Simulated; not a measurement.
# Bi2Cr2I2Se4, PBE +U: a self-consistent calculation at fixed positions

Program: an electronic-structure code (development build), plane waves with its own PAW datasets. The cell is a known structure type with other elements put in, at an estimated volume. It was generated, and needn't be a real material.

## Input

Lengths are in Å, energies in eV and positions fractional. Keys for the starting density, mixing and convergence are left out.

```yaml
crystal:
  lattice:
    - [0.0, 4.09879, 0.0]
    - [6.677644, -2.049395, 0.0]
    - [0.153069, 0.0, -9.965183]
  atoms:
    - { symbol: Bi, position: [0.28679, 0.57358, 0.31286] }
    - { symbol: Bi, position: [0.71321, 0.42642, 0.68714] }
    - { symbol: Cr, position: [0.0, 0.0, 0.5] }
    - { symbol: Cr, position: [0.0, 0.0, 0.0] }
    - { symbol: I, position: [0.36088, 0.72176, 0.9234] }
    - { symbol: I, position: [0.63912, 0.27824, 0.0766] }
    - { symbol: Se, position: [0.92128, 0.84256, 0.25835] }
    - { symbol: Se, position: [0.07872, 0.15744, 0.74165] }
    - { symbol: Se, position: [0.35803, 0.71606, 0.55798] }
    - { symbol: Se, position: [0.64197, 0.28394, 0.44202] }
kpoints:
  mp_grid: { grid: [5, 3, 2], shift: [0.5, 0.0, 0.0] }
magnetization:
  spin_polarized: true
scf:
  occupations: { method: gaussian, width: 0.0492 }
hamiltonian:
  pseudopotentials: { kind: paw }
  xc: pbe
  hubbard:
    projectors: all-electron-ortho-atomic
    sites:
      - { species: Cr, l: d, u_eff: 3.64 }
      - { species: Se, l: p, u_eff: 0.0 }
    v: [{ species: [Cr, Se], l: [d, p], v: 1.43, r_cut: 3.171 }]
basis:
  ecutwfc: 420
```

## Result

- Free energy: -68451.9010 eV per cell, -6845.1901 eV per atom (its zero depends on the PAW datasets)
- Energy extrapolated to zero smearing: -68451.8998 eV per cell
- Valence electrons: 156
- k-points at the start of the run: 16
- Spin: collinear
- Total spin moment of the cell: about 8.0 μB

Electrons near each atom are the smooth valence density's integral over a sphere (radii in Å: Bi 1.40, Cr 1.40, I 1.40, Se 1.40). The spheres may overlap, only waves up to 11 Å⁻¹ are summed, and the values aren't ionic charges. The spin moments are the program's own, from other spheres that don't overlap.

| Atom | Electrons | Spin moment, μB |
|---|---|---|
| Bi 1 | 12.74 | 0.03 |
| Bi 2 | 12.74 | 0.03 |
| Cr 3 | 12.85 | 3.65 |
| Cr 4 | 12.83 | 3.77 |
| I 5 | 15.12 | -0.04 |
| I 6 | 15.12 | -0.04 |
| Se 7 | 15.04 | -0.10 |
| Se 8 | 15.04 | -0.10 |
| Se 9 | 15.03 | -0.06 |
| Se 10 | 15.03 | -0.06 |

Long-wave Fourier components of the smooth valence density, as its integral over the cell times exp(-iG·r), in electrons:

| h k l | d, Å | Re | Im |
|---|---|---|---|
| 0 0 1 | 9.965 | -12.5 | 0.00 |
| 0 1 0 | 6.677 | 6.98 | 0.00 |
| 0 1 1 | 5.587 | 18.9 | 0.00 |
| 0 1 -1 | 5.508 | -1.95 | 0.00 |
| 0 0 2 | 4.983 | 16.6 | 0.00 |
| 0 1 2 | 4.023 | 1.79 | 0.00 |
| 0 1 -2 | 3.964 | 26.0 | 0.00 |
| 1 0 0 | 3.918 | 7.53 | 0.00 |
| 1 -1 0 | 3.918 | 7.53 | 0.00 |
| 1 0 1 | 3.652 | 11.2 | 0.00 |
| 1 -1 -1 | 3.652 | 11.2 | 0.00 |
| 1 0 -1 | 3.641 | -8.40 | 0.00 |
| 1 -1 1 | 3.641 | -8.40 | 0.00 |
| 0 2 0 | 3.338 | -20.7 | 0.00 |

This state isn't known to be the ground state.
